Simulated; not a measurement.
# TiI4, r2SCAN: a self-consistent calculation at fixed positions

Program: an electronic-structure code (development build), plane waves with its own PAW datasets. The system is an isolated atom, molecule or cluster in a periodic box.

## Input

Lengths are in Å, energies in eV and positions fractional. Keys for the starting density, mixing and convergence are left out.

```yaml
crystal:
  lattice:
    - [15.212719, 0.0, 0.0]
    - [0.0, 15.955031, 0.0]
    - [0.0, 0.0, 15.970556]
  atoms:
    - { symbol: Ti, position: [0.489624649, 0.51040045, 0.47826539], spin: 1 }
    - { symbol: I, position: [0.564668814, 0.515904507, 0.644269278] }
    - { symbol: I, position: [0.394825596, 0.356076884, 0.458891753] }
    - { symbol: I, position: [0.626548181, 0.516834144, 0.355730722] }
    - { symbol: I, position: [0.373451819, 0.643923116, 0.458570585] }
kpoints:
  mp_grid: { grid: [1, 1, 1], shift: [0.0, 0.0, 0.0] }
magnetization:
  spin_polarized: true
scf:
  occupations: { method: fermi_dirac }
hamiltonian:
  pseudopotentials: { kind: paw }
  xc: r2scan
basis:
  ecutwfc: 500
```

## Result

- Free energy: -32619.0159 eV per cell, -6523.8032 eV per atom (its zero depends on the PAW datasets)
- Energy extrapolated to zero smearing: -32619.0150 eV per cell
- Valence electrons: 80
- k-points at the start of the run: 1
- Spin: collinear, with every site's spin moment under 0.01 μB

Electrons near each atom are the smooth valence density's integral over a sphere (radii in Å: Ti 1.40, I 1.40). The spheres may overlap, only waves up to 11 Å⁻¹ are summed, and the values aren't ionic charges.

| Atom | Electrons |
|---|---|
| Ti 1 | 10.31 |
| I 2 | 15.01 |
| I 3 | 15.01 |
| I 4 | 15.02 |
| I 5 | 15.03 |

Long-wave Fourier components of the smooth valence density, as its integral over the cell times exp(-iG·r), in electrons:

| h k l | d, Å | Re | Im |
|---|---|---|---|
| 0 0 1 | 15.971 | -64.2 | -10.1 |
| 0 1 0 | 15.955 | -65.3 | 4.15 |
| 1 0 0 | 15.213 | -63.2 | -4.37 |
| 0 1 1 | 11.287 | 50.8 | 3.92 |
| 0 1 -1 | 11.287 | 50.5 | -9.45 |
| 1 0 1 | 11.015 | 49.2 | 15.4 |
| 1 0 -1 | 11.015 | 52.3 | 5.47 |
| 1 1 0 | 11.010 | 51.8 | -6.10 |
| 1 -1 0 | 11.010 | 52.9 | -1.55 |
| 1 1 1 | 9.065 | -41.0 | -3.68 |
| 1 1 -1 | 9.065 | -40.8 | 1.16 |
| 1 -1 1 | 9.065 | -41.6 | -6.39 |
| 1 -1 -1 | 9.065 | -39.8 | -1.11 |
| 0 0 2 | 7.985 | 30.0 | 18.3 |

This state isn't known to be the ground state.
